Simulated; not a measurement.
# Ge2BaAl2, r2SCAN: a self-consistent calculation at fixed positions

Program: an electronic-structure code (development build), plane waves with its own PAW datasets. The cell is strained, with displaced atoms. It was generated, and needn't be a real material.

## Input

Lengths are in Å, energies in eV and positions fractional. Keys for the starting density, mixing and convergence are left out.

```yaml
crystal:
  lattice:
    - [0.029025, 4.297054, -0.008555]
    - [4.101041, 0.029025, 0.029059]
    - [2.018327, 2.17679, -6.831167]
  atoms:
    - { symbol: Ge, position: [0.379074, 0.360166, 0.28103] }
    - { symbol: Ge, position: [0.624434, 0.607574, 0.757195] }
    - { symbol: Ba, position: [0.03395, 0.08071, 0.007871] }
    - { symbol: Al, position: [0.738761, 0.269503, 0.494022] }
    - { symbol: Al, position: [0.249201, 0.754573, 0.521543] }
kpoints:
  mp_grid: { grid: [5, 5, 3], shift: [0.0, 0.5, 0.5] }
magnetization:
  spin_polarized: false
scf:
  occupations: { method: gaussian, width: 0.0171 }
  lower_state_search: "off"
hamiltonian:
  pseudopotentials: { kind: paw }
  xc: r2scan
basis:
  ecutwfc: 500
```

## Result

- Free energy: -15653.1328 eV per cell, -3130.6266 eV per atom (its zero depends on the PAW datasets)
- Energy extrapolated to zero smearing: -15653.1326 eV per cell
- Valence electrons: 44
- k-points at the start of the run: 38
- Spin: not polarised

Electrons near each atom are the smooth valence density's integral over a sphere (radii in Å: Ge 1.40, Ba 1.40, Al 1.40). The spheres may overlap, only waves up to 11 Å⁻¹ are summed, and the values aren't ionic charges.

| Atom | Electrons |
|---|---|
| Ge 1 | 13.11 |
| Ge 2 | 13.03 |
| Ba 3 | 7.39 |
| Al 4 | 2.03 |
| Al 5 | 2.03 |

Long-wave Fourier components of the smooth valence density, as the integral over the cell of the density times exp(-iG·r), in electrons:

| h k l | d, Å | Re | Im |
|---|---|---|---|
| 0 0 1 | 6.841 | 1.51 | 0.08 |
| 1 0 1 | 4.104 | -9.05 | 0.52 |
| 1 0 0 | 4.095 | -11.2 | -0.96 |
| 0 1 0 | 3.943 | -11.5 | -4.13 |
| 0 1 1 | 3.913 | -10.2 | -2.42 |
| 0 0 2 | 3.420 | -14.4 | 4.37 |
| 1 0 2 | 3.134 | 19.0 | -5.16 |
| 1 0 -1 | 3.121 | 18.4 | 1.01 |
| 0 1 -1 | 3.071 | 17.8 | 1.68 |
| 0 1 2 | 3.028 | 18.6 | -4.17 |
| 1 1 1 | 2.987 | 20.8 | -2.83 |
| 1 -1 0 | 2.946 | 21.4 | -1.33 |
| 1 1 0 | 2.745 | 3.18 | -1.82 |
| 1 1 2 | 2.730 | -0.64 | -1.67 |

This state isn't known to be the ground state.
